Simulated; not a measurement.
# Ru2F6, ωPBEh: a self-consistent calculation at fixed positions

Program: an electronic-structure code (development build), plane waves with its own PAW datasets. The cell is strained, with displaced atoms. It was generated, and needn't be a real material.

## Input

Lengths are in Å, energies in eV and positions fractional. Keys for the starting density, mixing and convergence are left out.

```yaml
crystal:
  lattice:
    - [0.043505, -2.859193, 4.128505]
    - [2.338465, -1.663474, -4.111183]
    - [3.196502, 1.604901, 4.128608]
  atoms:
    - { symbol: Ru, position: [0.997314, 0.999585, 0.988957] }
    - { symbol: Ru, position: [0.50823, 0.493812, 0.488313] }
    - { symbol: F, position: [0.397087, 0.904049, 0.767388] }
    - { symbol: F, position: [0.097285, 0.236823, 0.728043] }
    - { symbol: F, position: [0.784382, 0.640571, 0.740628] }
    - { symbol: F, position: [0.613488, 0.12045, 0.23618] }
    - { symbol: F, position: [0.884121, 0.747809, 0.266097] }
    - { symbol: F, position: [0.243264, 0.41223, 0.266988] }
kpoints:
  mp_grid: { grid: [3, 3, 2], shift: [0, 0, 0] }
magnetization:
  spin_polarized: false
scf:
  occupations: { method: fermi_dirac }
hamiltonian:
  pseudopotentials: { kind: paw }
  xc: wpbeh
basis:
  ecutwfc: 420
```

## Result

The hybrid ran on the mesh above. Its free energy and density were then corrected to a 4×4×4 mesh, by adding the change that a PBE run showed between the two meshes.

- Free energy: -16603.6297 eV per cell, -2075.4537 eV per atom (its zero depends on the PAW datasets)
- Valence electrons: 74
- k-points at the start of the run: 10
- Spin: not polarised

Electrons near each atom are the smooth valence density's integral over a sphere (radii in Å: Ru 1.40, F 0.96). The spheres may overlap, only waves up to 11 Å⁻¹ are summed, and the values aren't ionic charges.

| Atom | Electrons |
|---|---|
| Ru 1 | 15.31 |
| Ru 2 | 15.37 |
| F 3 | 6.74 |
| F 4 | 6.75 |
| F 5 | 6.80 |
| F 6 | 6.79 |
| F 7 | 6.77 |
| F 8 | 6.74 |

Long-wave Fourier components of the smooth valence density, as its integral over the cell times exp(-iG·r), in electrons:

| h k l | d, Å | Re | Im |
|---|---|---|---|
| 0 0 1 | 4.649 | -1.32 | -0.06 |
| 0 1 0 | 4.210 | 0.79 | 0.40 |
| 1 0 0 | 4.182 | 1.70 | 1.52 |
| 1 -1 1 | 4.122 | -1.85 | 1.34 |
| 1 0 1 | 3.745 | 22.9 | 2.70 |
| 0 1 -1 | 3.692 | 26.8 | -3.26 |
| 1 -1 0 | 3.675 | 24.3 | -0.74 |
| 0 1 1 | 2.752 | 16.0 | 4.00 |
| 1 0 -1 | 2.716 | 12.8 | -2.30 |
| 1 -1 2 | 2.709 | 15.6 | 1.59 |
| 1 1 0 | 2.555 | 1.06 | 1.51 |
| 2 -1 1 | 2.510 | 2.37 | 0.16 |
| 1 -2 1 | 2.506 | 1.59 | -0.83 |
| 1 0 2 | 2.370 | 0.12 | -0.86 |

This state isn't known to be the ground state.
